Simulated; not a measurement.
# Bi4Fe4O12, PBE +U: a self-consistent calculation at fixed positions

Program: an electronic-structure code (development build), plane waves with its own PAW datasets. The cell matches entry 2102916 of the Crystallography Open Database, at 0.993 times its volume per atom.

## Input

Lengths are in Å, energies in eV and positions fractional. Keys for the starting density, mixing and convergence are left out.

```yaml
crystal:
  lattice:
    - [0.0, 3.22862275, 9.28316345]
    - [-2.79606433, -1.61430139, 9.28316345]
    - [2.79606433, -1.61430139, 9.28316345]
  atoms:
    - { symbol: Bi, position: [0.0, 0.0, 0.0] }
    - { symbol: Bi, position: [0.5, 0.5, 0.5] }
    - { symbol: Bi, position: [0.25, 0.25, 0.25] }
    - { symbol: Bi, position: [0.75, 0.75, 0.75] }
    - { symbol: Fe, position: [0.11091, 0.11091, 0.11091] }
    - { symbol: Fe, position: [0.61091, 0.61091, 0.61091] }
    - { symbol: Fe, position: [0.36091, 0.36091, 0.36091] }
    - { symbol: Fe, position: [0.86091, 0.86091, 0.86091] }
    - { symbol: O, position: [0.49402, 0.02832, 0.90812] }
    - { symbol: O, position: [0.99402, 0.52832, 0.40812] }
    - { symbol: O, position: [0.40812, 0.99402, 0.52832] }
    - { symbol: O, position: [0.90812, 0.49402, 0.02832] }
    - { symbol: O, position: [0.02832, 0.90812, 0.49402] }
    - { symbol: O, position: [0.52832, 0.40812, 0.99402] }
    - { symbol: O, position: [0.27832, 0.74402, 0.15812] }
    - { symbol: O, position: [0.77832, 0.24402, 0.65812] }
    - { symbol: O, position: [0.24402, 0.65812, 0.77832] }
    - { symbol: O, position: [0.74402, 0.15812, 0.27832] }
    - { symbol: O, position: [0.15812, 0.27832, 0.74402] }
    - { symbol: O, position: [0.65812, 0.77832, 0.24402] }
kpoints:
  mp_grid: { grid: [4, 4, 4], shift: [0.5, 0.5, 0.5] }
magnetization:
  spin_polarized: true
scf:
  occupations: { method: fermi_dirac }
hamiltonian:
  pseudopotentials: { kind: paw }
  xc: pbe
  hubbard:
    projectors: all-electron-ortho-atomic
    sites: [{ species: Fe, l: d, u_eff: 1.66 }]
basis:
  ecutwfc: 420
```

## Result

- Free energy: -74308.9052 eV per cell, -3715.4453 eV per atom (its zero depends on the PAW datasets)
- Energy extrapolated to zero smearing: -74308.9047 eV per cell
- Valence electrons: 196
- k-points at the start of the run: 32 (the crystal's symmetry wasn't imposed)
- Spin: collinear
- Total spin moment of the cell: about 0.0 μB

Electrons near each atom are the smooth valence density's integral over a sphere (radii in Å: Bi 1.40, Fe 1.40, O 0.95). The spheres may overlap, only waves up to 11 Å⁻¹ are summed, and the values aren't ionic charges. The spin moments are the program's own, from other spheres that don't overlap.

| Atom | Electrons | Spin moment, μB |
|---|---|---|
| Bi 1 | 12.62 | 0.00 |
| Bi 2 | 12.62 | 0.00 |
| Bi 3 | 12.62 | 0.00 |
| Bi 4 | 12.62 | 0.00 |
| Fe 5 | 15.86 | 3.65 |
| Fe 6 | 15.86 | 3.65 |
| Fe 7 | 15.86 | -3.65 |
| Fe 8 | 15.86 | -3.65 |
| O 9 | 5.67 | 0.06 |
| O 10 | 5.67 | 0.06 |
| O 11 | 5.67 | 0.06 |
| O 12 | 5.67 | 0.06 |
| O 13 | 5.67 | 0.06 |
| O 14 | 5.67 | 0.06 |
| O 15 | 5.67 | -0.06 |
| O 16 | 5.67 | -0.06 |
| O 17 | 5.67 | -0.06 |
| O 18 | 5.67 | -0.06 |
| O 19 | 5.67 | -0.06 |
| O 20 | 5.67 | -0.06 |

Long-wave Fourier components of the smooth valence density, as its integral over the cell times exp(-iG·r), in electrons:

| h k l | d, Å | Re | Im |
|---|---|---|---|
| 2 1 1 | 3.976 | -20.5 | -30.9 |
| 1 2 1 | 3.976 | -20.5 | -30.9 |
| 1 1 2 | 3.976 | -20.5 | -30.9 |
| 3 3 2 | 2.827 | 53.1 | 16.2 |
| 3 2 3 | 2.827 | 53.1 | 16.2 |
| 2 3 3 | 2.827 | 53.1 | 16.2 |
| 0 1 -1 | 2.796 | 53.0 | 0.00 |
| 1 0 -1 | 2.796 | 53.0 | 0.00 |
| 1 -1 0 | 2.796 | 53.0 | 0.00 |
| 3 2 1 | 2.395 | -16.4 | 13.6 |
| 3 1 2 | 2.395 | 16.4 | -13.6 |
| 2 3 1 | 2.395 | 16.4 | -13.6 |
| 2 1 3 | 2.395 | -16.4 | 13.6 |
| 1 3 2 | 2.395 | -16.4 | 13.6 |

This state isn't known to be the ground state.
